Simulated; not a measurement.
# HfGe6Fe5, r2SCAN: a self-consistent calculation at fixed positions

Program: an electronic-structure code (development build), plane waves with its own PAW datasets. The cell is a crystal's, with a point defect. It was generated, and needn't be a real material.

## Input

Lengths are in Å, energies in eV and positions fractional. Keys for the starting density, mixing and convergence are left out.

```yaml
crystal:
  lattice:
    - [2.533935, 4.391111, 0.001237]
    - [-2.540409, 4.394849, 0.006366]
    - [-0.008219, 0.007034, 8.121864]
  atoms:
    - { symbol: Hf, position: [0.011054, 0.992267, 0.034838] }
    - { symbol: Ge, position: [0.296149, 0.413669, 0.459897] }
    - { symbol: Ge, position: [0.67069, 0.637335, 0.47495] }
    - { symbol: Ge, position: [0.422083, 0.236287, 0.0338] }
    - { symbol: Ge, position: [0.711372, 0.578591, 0.049149] }
    - { symbol: Ge, position: [0.924051, 0.04221, 0.313901] }
    - { symbol: Ge, position: [0.056362, 0.993488, 0.619397] }
    - { symbol: Fe, position: [0.473593, 0.5478, 0.267032] }
    - { symbol: Fe, position: [0.525517, 0.036628, 0.272655] }
    - { symbol: Fe, position: [0.99569, 0.47382, 0.257289] }
    - { symbol: Fe, position: [0.001168, 0.477505, 0.723509] }
    - { symbol: Fe, position: [0.474699, 0.514057, 0.762343] }
kpoints:
  mp_grid: { grid: [4, 4, 3], shift: [0.0, 0.0, 0.5] }
magnetization:
  spin_polarized: false
scf:
  occupations: { method: gaussian, width: 0.0119 }
  lower_state_search: "off"
hamiltonian:
  pseudopotentials: { kind: paw }
  xc: r2scan
basis:
  ecutwfc: 500
```

## Result

- Free energy: -63970.7962 eV per cell, -5330.8997 eV per atom (its zero depends on the PAW datasets)
- Energy extrapolated to zero smearing: -63970.7955 eV per cell
- Valence electrons: 190
- k-points at the start of the run: 26
- Spin: not polarised

Electrons near each atom are the smooth valence density's integral over a sphere (radii in Å: Hf 1.40, Ge 1.40, Fe 1.40). The spheres may overlap, only waves up to 11 Å⁻¹ are summed, and the values aren't ionic charges.

| Atom | Electrons |
|---|---|
| Hf 1 | 24.11 |
| Ge 2 | 13.70 |
| Ge 3 | 13.47 |
| Ge 4 | 13.37 |
| Ge 5 | 13.56 |
| Ge 6 | 13.82 |
| Ge 7 | 12.87 |
| Fe 8 | 16.93 |
| Fe 9 | 16.78 |
| Fe 10 | 16.72 |
| Fe 11 | 15.58 |
| Fe 12 | 15.50 |

Long-wave Fourier components of the smooth valence density, as its integral over the cell times exp(-iG·r), in electrons:

| h k l | d, Å | Re | Im |
|---|---|---|---|
| 0 0 1 | 8.122 | 2.81 | -35.8 |
| 0 1 0 | 4.397 | -22.8 | -6.80 |
| 1 1 0 | 4.393 | 14.8 | -2.75 |
| 1 0 0 | 4.391 | 7.18 | 2.76 |
| 0 0 2 | 4.061 | -13.2 | -8.55 |
| 0 1 1 | 3.871 | 12.3 | -19.5 |
| 1 1 1 | 3.867 | 15.5 | 8.02 |
| 1 0 -1 | 3.864 | -6.61 | -5.54 |
| 0 1 -1 | 3.862 | 20.6 | 7.03 |
| 1 0 1 | 3.861 | 14.2 | 15.6 |
| 1 1 -1 | 3.861 | 4.25 | -8.40 |
| 0 1 2 | 2.987 | 24.4 | -8.25 |
| 1 1 2 | 2.985 | -2.39 | -6.91 |
| 1 0 -2 | 2.983 | 6.26 | 19.0 |

This state isn't known to be the ground state.
